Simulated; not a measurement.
# Bi2Cd2I2Se4, PBE: a self-consistent calculation at fixed positions

Program: an electronic-structure code (development build), plane waves with its own PAW datasets. The cell is strained, with displaced atoms. It was generated, and needn't be a real material.

## Input

Lengths are in Å, energies in eV and positions fractional. Keys for the starting density, mixing and convergence are left out.

```yaml
crystal:
  lattice:
    - [-0.033602, 4.223778, -0.078722]
    - [7.032796, -2.166632, 0.143781]
    - [0.004997, 0.190137, -10.340816]
  atoms:
    - { symbol: Bi, position: [0.225931, 0.565199, 0.306416] }
    - { symbol: Bi, position: [0.732786, 0.420246, 0.707978] }
    - { symbol: Cd, position: [0.955147, 0.996882, 0.480105] }
    - { symbol: Cd, position: [0.013364, 0.98837, 0.001589] }
    - { symbol: I, position: [0.334446, 0.660185, 0.950761] }
    - { symbol: I, position: [0.632396, 0.243162, 0.088214] }
    - { symbol: Se, position: [0.971452, 0.86513, 0.274853] }
    - { symbol: Se, position: [0.118299, 0.117134, 0.768132] }
    - { symbol: Se, position: [0.308333, 0.758675, 0.571347] }
    - { symbol: Se, position: [0.648253, 0.240551, 0.438408] }
kpoints:
  mp_grid: { grid: [5, 3, 2], shift: [0.0, 0.0, 0.5] }
magnetization:
  spin_polarized: false
scf:
  occupations: { method: fermi_dirac, width: 0.014 }
  lower_state_search: "off"
hamiltonian:
  pseudopotentials: { kind: paw }
  xc: pbe
basis:
  ecutwfc: 420
```

## Result

- Free energy: -78206.6912 eV per cell, -7820.6691 eV per atom (its zero depends on the PAW datasets)
- Energy extrapolated to zero smearing: -78206.6912 eV per cell
- Valence electrons: 168
- k-points at the start of the run: 15
- Spin: not polarised

Electrons near each atom are the smooth valence density's integral over a sphere (radii in Å: Bi 1.40, Cd 1.40, I 1.40, Se 1.40). The spheres may overlap, only waves up to 11 Å⁻¹ are summed, and the values aren't ionic charges.

| Atom | Electrons |
|---|---|
| Bi 1 | 12.57 |
| Bi 2 | 12.51 |
| Cd 3 | 18.84 |
| Cd 4 | 18.63 |
| I 5 | 15.06 |
| I 6 | 15.11 |
| Se 7 | 15.09 |
| Se 8 | 14.89 |
| Se 9 | 14.85 |
| Se 10 | 14.92 |

Long-wave Fourier components of the smooth valence density, as its integral over the cell times exp(-iG·r), in electrons:

| h k l | d, Å | Re | Im |
|---|---|---|---|
| 0 0 1 | 10.335 | -8.05 | -4.81 |
| 0 1 0 | 7.015 | 28.3 | -0.53 |
| 0 1 -1 | 5.842 | -9.29 | 1.39 |
| 0 1 1 | 5.767 | 5.47 | -6.00 |
| 0 0 2 | 5.167 | 24.5 | 7.43 |
| 0 1 -2 | 4.189 | 29.2 | 1.43 |
| 0 1 2 | 4.133 | 19.6 | 6.10 |
| 1 -1 0 | 4.060 | 6.10 | -7.09 |
| 1 0 0 | 4.025 | 26.1 | -6.43 |
| 1 -1 1 | 3.830 | 7.87 | 4.81 |
| 1 0 1 | 3.791 | 7.16 | -11.1 |
| 1 -1 -1 | 3.729 | 12.6 | -3.06 |
| 1 0 -1 | 3.712 | -11.7 | -3.06 |
| 0 2 0 | 3.508 | -0.13 | -7.76 |

This state isn't known to be the ground state.
